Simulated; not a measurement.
# Zr3F3O3Mo, a composed functional: a self-consistent calculation at fixed positions

Program: an electronic-structure code (development build), plane waves with its own PAW datasets. The cell is a known structure type with other elements put in, at an estimated volume. It was generated, and needn't be a real material.

## Input

Lengths are in Å, energies in eV and positions fractional. Keys for the starting density, mixing and convergence are left out.

```yaml
crystal:
  lattice:
    - [0.0, -3.073226, 4.421225]
    - [2.596761, -1.64364, -4.421225]
    - [5.582328, 0.0, 0.0]
  atoms:
    - { symbol: Zr, position: [0.2275, 0.455, 0.3175] }
    - { symbol: F, position: [0.8246, 0.9566, 0.6908] }
    - { symbol: F, position: [0.3526, 0.1772, 0.6908] }
    - { symbol: F, position: [0.132, 0.4846, 0.6908] }
    - { symbol: O, position: [0.2542, 0.1548, 0.1533] }
    - { symbol: O, position: [0.6919, 0.9461, 0.1533] }
    - { symbol: O, position: [0.9006, 0.5925, 0.1533] }
    - { symbol: Mo, position: [0.0, 0.0, 0.0] }
    - { symbol: Zr, position: [0.7349, 0.4698, 0.7953] }
    - { symbol: Zr, position: [0.51, 0.02, 0.47] }
kpoints:
  mp_grid: { grid: [3, 3, 2], shift: [0, 0, 0] }
magnetization:
  spin_polarized: false
scf:
  occupations: { method: fermi_dirac, width: 0.0121 }
hamiltonian:
  pseudopotentials: { kind: paw }
  xc:
    exchange: pbe
    correlation: pbe
    exx: { coeff: 0.191, omega: 0.269 }
basis:
  ecutwfc: 420
```

## Result

The hybrid ran on the mesh above. Its free energy and density were then corrected to a 4×5×4 mesh, by adding the change that a PBE run showed between the two meshes.

- Free energy: -21636.7685 eV per cell, -2163.6768 eV per atom (its zero depends on the PAW datasets)
- Valence electrons: 89
- k-points at the start of the run: 10
- Spin: not polarised

Electrons near each atom are the smooth valence density's integral over a sphere (radii in Å: Zr 1.40, F 0.96, O 0.95, Mo 1.40). The spheres may overlap, only waves up to 11 Å⁻¹ are summed, and the values aren't ionic charges.

| Atom | Electrons |
|---|---|
| Zr 1 | 10.24 |
| F 2 | 6.89 |
| F 3 | 6.89 |
| F 4 | 6.89 |
| O 5 | 5.96 |
| O 6 | 5.96 |
| O 7 | 5.96 |
| Mo 8 | 15.43 |
| Zr 9 | 10.20 |
| Zr 10 | 10.37 |

Long-wave Fourier components of the smooth valence density, as its integral over the cell times exp(-iG·r), in electrons:

| h k l | d, Å | Re | Im |
|---|---|---|---|
| 0 0 1 | 4.637 | 3.20 | 3.10 |
| 1 -1 0 | 4.421 | 7.75 | 0.67 |
| 0 1 1 | 4.421 | 7.75 | 0.67 |
| 1 0 0 | 4.421 | 7.75 | -0.67 |
| 0 1 0 | 3.873 | 8.15 | -8.50 |
| 1 -1 -1 | 3.873 | 8.16 | -8.51 |
| 1 0 1 | 3.873 | 8.14 | 8.51 |
| 1 -1 1 | 2.788 | 17.1 | -5.02 |
| 0 1 2 | 2.788 | 17.1 | -5.04 |
| 1 0 -1 | 2.788 | 17.1 | 5.02 |
| 1 -2 -1 | 2.692 | 11.5 | -1.61 |
| 1 1 1 | 2.692 | 11.5 | -1.61 |
| 2 -1 0 | 2.692 | 11.4 | 1.61 |
| 0 1 -1 | 2.389 | -0.04 | 3.59 |

This state isn't known to be the ground state.
